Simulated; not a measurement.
# CH3Cl, r2SCAN: a self-consistent calculation at fixed positions

Program: an electronic-structure code (development build), plane waves with its own PAW datasets. The system is an isolated atom, molecule or cluster in a periodic box.

## Input

Lengths are in Å, energies in eV and positions fractional. Keys for the starting density, mixing and convergence are left out.

```yaml
crystal:
  lattice:
    - [11.892585, 0.0, 0.0]
    - [0.0, 12.442951, 0.0]
    - [0.0, 0.0, 11.842114]
  atoms:
    - { symbol: C, position: [0.507424863, 0.531409181, 0.500680009] }
    - { symbol: H, position: [0.508467107, 0.593073681, 0.572427328] }
    - { symbol: Cl, position: [0.574241888, 0.406926319, 0.547593999] }
    - { symbol: H, position: [0.425758112, 0.51648452, 0.480741046] }
    - { symbol: H, position: [0.561695587, 0.560256992, 0.427572672] }
kpoints:
  mp_grid: { grid: [1, 1, 1], shift: [0.0, 0.0, 0.0] }
magnetization:
  spin_polarized: false
scf:
  occupations: { method: fermi_dirac, width: 0.0281 }
  lower_state_search: "off"
hamiltonian:
  pseudopotentials: { kind: paw }
  xc: r2scan
basis:
  ecutwfc: 500
```

## Result

- Free energy: -1384.0534 eV per cell, -276.8107 eV per atom (its zero depends on the PAW datasets)
- Energy extrapolated to zero smearing: -1384.0534 eV per cell
- Valence electrons: 14
- k-points at the start of the run: 1
- Spin: not polarised

Electrons near each atom are the smooth valence density's integral over a sphere (radii in Å: C 1.06, H 0.66, Cl 1.28). The spheres may overlap, only waves up to 11 Å⁻¹ are summed, and the values aren't ionic charges.

| Atom | Electrons |
|---|---|
| C 1 | 4.40 |
| H 2 | 0.81 |
| Cl 3 | 6.30 |
| H 4 | 0.98 |
| H 5 | 0.82 |

Long-wave Fourier components of the smooth valence density, as its integral over the cell times exp(-iG·r), in electrons:

| h k l | d, Å | Re | Im |
|---|---|---|---|
| 0 1 0 | 12.443 | -12.1 | -2.11 |
| 1 0 0 | 11.893 | -12.6 | 3.25 |
| 0 0 1 | 11.842 | -12.9 | 1.92 |
| 1 1 0 | 8.597 | 12.3 | -0.97 |
| 1 -1 0 | 8.597 | 9.37 | -4.24 |
| 0 1 1 | 8.578 | 12.2 | 0.40 |
| 0 1 -1 | 8.578 | 10.2 | 3.39 |
| 1 0 1 | 8.391 | 10.8 | -4.59 |
| 1 0 -1 | 8.391 | 12.4 | -1.27 |
| 1 1 1 | 6.957 | -11.6 | 2.65 |
| 1 1 -1 | 6.957 | -11.2 | -0.88 |
| 1 -1 1 | 6.957 | -7.25 | 4.62 |
| 1 -1 -1 | 6.957 | -10.2 | 2.99 |
| 0 2 0 | 6.221 | 7.39 | 2.69 |

This state isn't known to be the ground state.
